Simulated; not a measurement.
# Pd3Lu4Pb2, a composed functional +U: a self-consistent calculation at fixed positions

Program: an electronic-structure code (development build), plane waves with its own PAW datasets. The cell is a crystal's, with a point defect. It was generated, and needn't be a real material.

## Input

Lengths are in Å, energies in eV and positions fractional. Keys for the starting density, mixing and convergence are left out.

```yaml
crystal:
  lattice:
    - [7.509067, 0.017682, -0.004661]
    - [0.017682, 7.532293, 0.025348]
    - [-0.002157, 0.01173, 3.47105]
  atoms:
    - { symbol: Pd, position: [0.120233, 0.400301, 0.981545] }
    - { symbol: Pd, position: [0.649812, 0.126462, 0.035969] }
    - { symbol: Pd, position: [0.846322, 0.654623, 0.983778] }
    - { symbol: Lu, position: [0.184207, 0.677058, 0.451122] }
    - { symbol: Lu, position: [0.341039, 0.157962, 0.497357] }
    - { symbol: Lu, position: [0.849741, 0.347171, 0.52085] }
    - { symbol: Lu, position: [0.622672, 0.84436, 0.425518] }
    - { symbol: Pb, position: [0.983886, 0.018942, 0.021845] }
    - { symbol: Pb, position: [0.506745, 0.521782, 0.959837] }
kpoints:
  mp_grid: { grid: [3, 3, 5], shift: [0.0, 0.5, 0.0] }
magnetization:
  spin_polarized: false
scf:
  occupations: { method: fermi_dirac }
  lower_state_search: "off"
hamiltonian:
  pseudopotentials: { kind: paw }
  xc: { exchange: r2scan, correlation: pbe }
  hubbard:
    projectors: all-electron-ortho-atomic
    sites: [{ species: Pd, l: d, u_eff: 1.5 }]
basis:
  ecutwfc: 500
```

## Result

- Free energy: -103763.4376 eV per cell, -11529.2708 eV per atom (its zero depends on the PAW datasets)
- Energy extrapolated to zero smearing: -103763.3261 eV per cell
- Valence electrons: 182
- k-points at the start of the run: 23
- Spin: not polarised

Electrons near each atom are the smooth valence density's integral over a sphere (radii in Å: Pd 1.40, Lu 1.40, Pb 1.40). The spheres may overlap, only waves up to 11 Å⁻¹ are summed, and the values aren't ionic charges.

| Atom | Electrons |
|---|---|
| Pd 1 | 17.59 |
| Pd 2 | 17.63 |
| Pd 3 | 17.53 |
| Lu 4 | 22.86 |
| Lu 5 | 22.81 |
| Lu 6 | 23.01 |
| Lu 7 | 23.02 |
| Pb 8 | 12.20 |
| Pb 9 | 12.22 |

Eigenvalues of the Hubbard occupation matrices (for one spin):

- Pd 1 4d: 0.92 0.93 0.94 0.94 0.94
- Pd 2 4d: 0.92 0.93 0.93 0.94 0.95
- Pd 3 4d: 0.93 0.93 0.94 0.95 0.95

Long-wave Fourier components of the smooth valence density, as its integral over the cell times exp(-iG·r), in electrons:

| h k l | d, Å | Re | Im |
|---|---|---|---|
| 0 1 0 | 7.532 | -9.19 | -6.10 |
| 1 0 0 | 7.509 | 5.50 | 11.8 |
| 1 1 0 | 5.330 | -28.2 | 6.78 |
| 1 -1 0 | 5.305 | -21.4 | 9.43 |
| 0 2 0 | 3.766 | -16.3 | -15.0 |
| 2 0 0 | 3.755 | -16.3 | -10.3 |
| 0 0 1 | 3.471 | -15.6 | -11.0 |
| 1 2 0 | 3.373 | -23.2 | 11.9 |
| 2 1 0 | 3.366 | 33.6 | -8.55 |
| 1 -2 0 | 3.360 | 25.6 | -10.1 |
| 2 -1 0 | 3.354 | -25.7 | -6.83 |
| 0 1 1 | 3.160 | 1.50 | -14.8 |
| 1 0 -1 | 3.152 | 11.9 | 12.1 |
| 1 0 1 | 3.149 | 13.4 | 22.7 |

This state isn't known to be the ground state.
